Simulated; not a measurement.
# Cd2Cl4, r2SCAN: a self-consistent calculation at fixed positions

Program: an electronic-structure code (development build), plane waves with its own PAW datasets. The cell is a crystal's, with a point defect. It was generated, and needn't be a real material.

## Input

Lengths are in Å, energies in eV and positions fractional. Keys for the starting density, mixing and convergence are left out.

```yaml
crystal:
  lattice:
    - [2.22426, -5.323172, -3.174516]
    - [-0.062978, 2.026983, -3.209369]
    - [6.15394, 0.057074, 0.154977]
  atoms:
    - { symbol: Cd, position: [0.96658, 0.98855, 0.010747] }
    - { symbol: Cl, position: [0.471134, 0.503679, 0.00411] }
    - { symbol: Cl, position: [0.249698, 0.507929, 0.749227] }
    - { symbol: Cl, position: [0.761619, 0.899402, 0.731837] }
    - { symbol: Cd, position: [0.266691, 0.961353, 0.280028] }
    - { symbol: Cl, position: [0.717225, 0.483868, 0.255739] }
kpoints:
  mp_grid: { grid: [3, 5, 3], shift: [0.5, 0.0, 0.5] }
magnetization:
  spin_polarized: false
scf:
  occupations: { method: methfessel_paxton, width: 0.0655 }
  lower_state_search: "off"
hamiltonian:
  pseudopotentials: { kind: paw }
  xc: r2scan
basis:
  ecutwfc: 500
```

## Result

- Free energy: -20872.7943 eV per cell, -3478.7991 eV per atom (its zero depends on the PAW datasets)
- Energy extrapolated to zero smearing: -20872.7944 eV per cell
- Valence electrons: 68
- k-points at the start of the run: 23
- Spin: not polarised

Electrons near each atom are the smooth valence density's integral over a sphere (radii in Å: Cd 1.40, Cl 1.28). The spheres may overlap, only waves up to 11 Å⁻¹ are summed, and the values aren't ionic charges.

| Atom | Electrons |
|---|---|
| Cd 1 | 18.55 |
| Cl 2 | 6.22 |
| Cl 3 | 6.17 |
| Cl 4 | 6.18 |
| Cd 5 | 18.49 |
| Cl 6 | 6.20 |

Long-wave Fourier components of the smooth valence density, as the integral over the cell of the density times exp(-iG·r), in electrons:

| h k l | d, Å | Re | Im |
|---|---|---|---|
| 1 0 0 | 6.242 | 9.01 | -9.10 |
| 0 0 1 | 5.835 | 19.1 | -12.7 |
| 1 0 1 | 5.156 | 0.50 | 7.19 |
| 0 1 0 | 3.794 | 20.0 | 7.28 |
| 1 0 -1 | 3.715 | 20.8 | 2.45 |
| 1 -1 0 | 3.271 | 15.7 | -7.56 |
| 0 1 -1 | 3.217 | 6.91 | 11.3 |
| 1 1 0 | 3.213 | 18.4 | -5.89 |
| 2 0 1 | 3.208 | 20.6 | 15.0 |
| 0 1 1 | 3.145 | 7.99 | -10.7 |
| 2 0 0 | 3.121 | -8.30 | 8.93 |
| 1 -1 1 | 3.114 | -4.91 | 10.1 |
| 1 0 2 | 3.039 | 17.1 | 9.17 |
| 1 1 1 | 3.001 | -6.50 | 0.97 |

This state isn't known to be the ground state.
